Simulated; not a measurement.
# Sr4B8Ir8, a composed functional: a self-consistent calculation at fixed positions

Program: an electronic-structure code (development build), plane waves with its own PAW datasets. The cell is disordered. It was generated, and needn't be a real material.

## Input

Lengths are in Å, energies in eV and positions fractional. Keys for the starting density, mixing and convergence are left out.

```yaml
crystal:
  lattice:
    - [6.216492, -0.498509, -0.24719]
    - [-0.179449, 7.619396, -0.214431]
    - [1.738619, -0.714401, 6.605041]
  atoms:
    - { symbol: Sr, position: [0.937855, 0.643433, 0.8769] }
    - { symbol: Sr, position: [0.025177, 0.530241, 0.378834] }
    - { symbol: Sr, position: [0.57014, 0.695613, 0.61081] }
    - { symbol: Sr, position: [0.608046, 0.245136, 0.416455] }
    - { symbol: B, position: [0.228503, 0.503583, 0.007835] }
    - { symbol: B, position: [0.208639, 0.423127, 0.630433] }
    - { symbol: B, position: [0.280898, 0.968341, 0.063815] }
    - { symbol: B, position: [0.01232, 0.177305, 0.391929] }
    - { symbol: B, position: [0.345579, 0.981084, 0.323456] }
    - { symbol: B, position: [0.614252, 0.860235, 0.289276] }
    - { symbol: B, position: [0.667024, 0.300687, 0.028586] }
    - { symbol: B, position: [0.5805, 0.4399, 0.815153] }
    - { symbol: Ir, position: [0.305231, 0.260469, 0.160653] }
    - { symbol: Ir, position: [0.293739, 0.215575, 0.789873] }
    - { symbol: Ir, position: [0.878514, 0.274486, 0.714757] }
    - { symbol: Ir, position: [0.197688, 0.901116, 0.629442] }
    - { symbol: Ir, position: [0.494846, 0.577478, 0.208365] }
    - { symbol: Ir, position: [0.977375, 0.868872, 0.265102] }
    - { symbol: Ir, position: [0.947416, 0.083911, 0.017689] }
    - { symbol: Ir, position: [0.602769, 0.029799, 0.864226] }
kpoints:
  mp_grid: { grid: [3, 3, 3], shift: [0.0, 0.5, 0.0] }
magnetization:
  spin_polarized: false
scf:
  occupations: { method: fermi_dirac, width: 0.0277 }
  lower_state_search: "off"
hamiltonian:
  pseudopotentials: { kind: paw }
  xc: { exchange: r2scan, correlation: pbesol }
basis:
  ecutwfc: 500
```

## Result

- Free energy: -111187.4373 eV per cell, -5559.3719 eV per atom (its zero depends on the PAW datasets)
- Energy extrapolated to zero smearing: -111187.4199 eV per cell
- Valence electrons: 200
- k-points at the start of the run: 14
- Spin: not polarised

Electrons near each atom are the smooth valence density's integral over a sphere (radii in Å: Sr 1.40, B 1.15, Ir 1.40). The spheres may overlap, only waves up to 11 Å⁻¹ are summed, and the values aren't ionic charges.

| Atom | Electrons |
|---|---|
| Sr 1 | 8.30 |
| Sr 2 | 8.37 |
| Sr 3 | 8.30 |
| Sr 4 | 8.35 |
| B 5 | 2.50 |
| B 6 | 2.63 |
| B 7 | 2.84 |
| B 8 | 2.62 |
| B 9 | 2.72 |
| B 10 | 2.63 |
| B 11 | 2.78 |
| B 12 | 2.64 |
| Ir 13 | 16.37 |
| Ir 14 | 16.23 |
| Ir 15 | 16.25 |
| Ir 16 | 15.91 |
| Ir 17 | 16.01 |
| Ir 18 | 16.09 |
| Ir 19 | 16.04 |
| Ir 20 | 16.12 |

Long-wave Fourier components of the smooth valence density, as its integral over the cell times exp(-iG·r), in electrons:

| h k l | d, Å | Re | Im |
|---|---|---|---|
| 0 1 0 | 7.532 | 21.5 | -25.2 |
| 0 0 1 | 6.649 | 14.9 | 5.11 |
| 1 0 0 | 6.068 | 6.57 | -11.0 |
| 0 1 -1 | 5.304 | -6.72 | -31.0 |
| 1 0 1 | 5.045 | -6.46 | 5.22 |
| 1 -1 0 | 4.907 | 19.8 | -6.31 |
| 0 1 1 | 4.716 | 27.6 | -3.73 |
| 1 1 0 | 4.563 | 8.03 | 1.81 |
| 1 -1 1 | 4.519 | 17.3 | -21.2 |
| 1 0 -1 | 4.074 | 2.92 | 1.04 |
| 1 1 1 | 3.926 | 10.1 | 0.98 |
| 0 2 0 | 3.766 | -9.02 | -7.89 |
| 1 1 -1 | 3.617 | -24.4 | 25.0 |
| 1 -1 -1 | 3.550 | 17.3 | 39.3 |

This state isn't known to be the ground state.
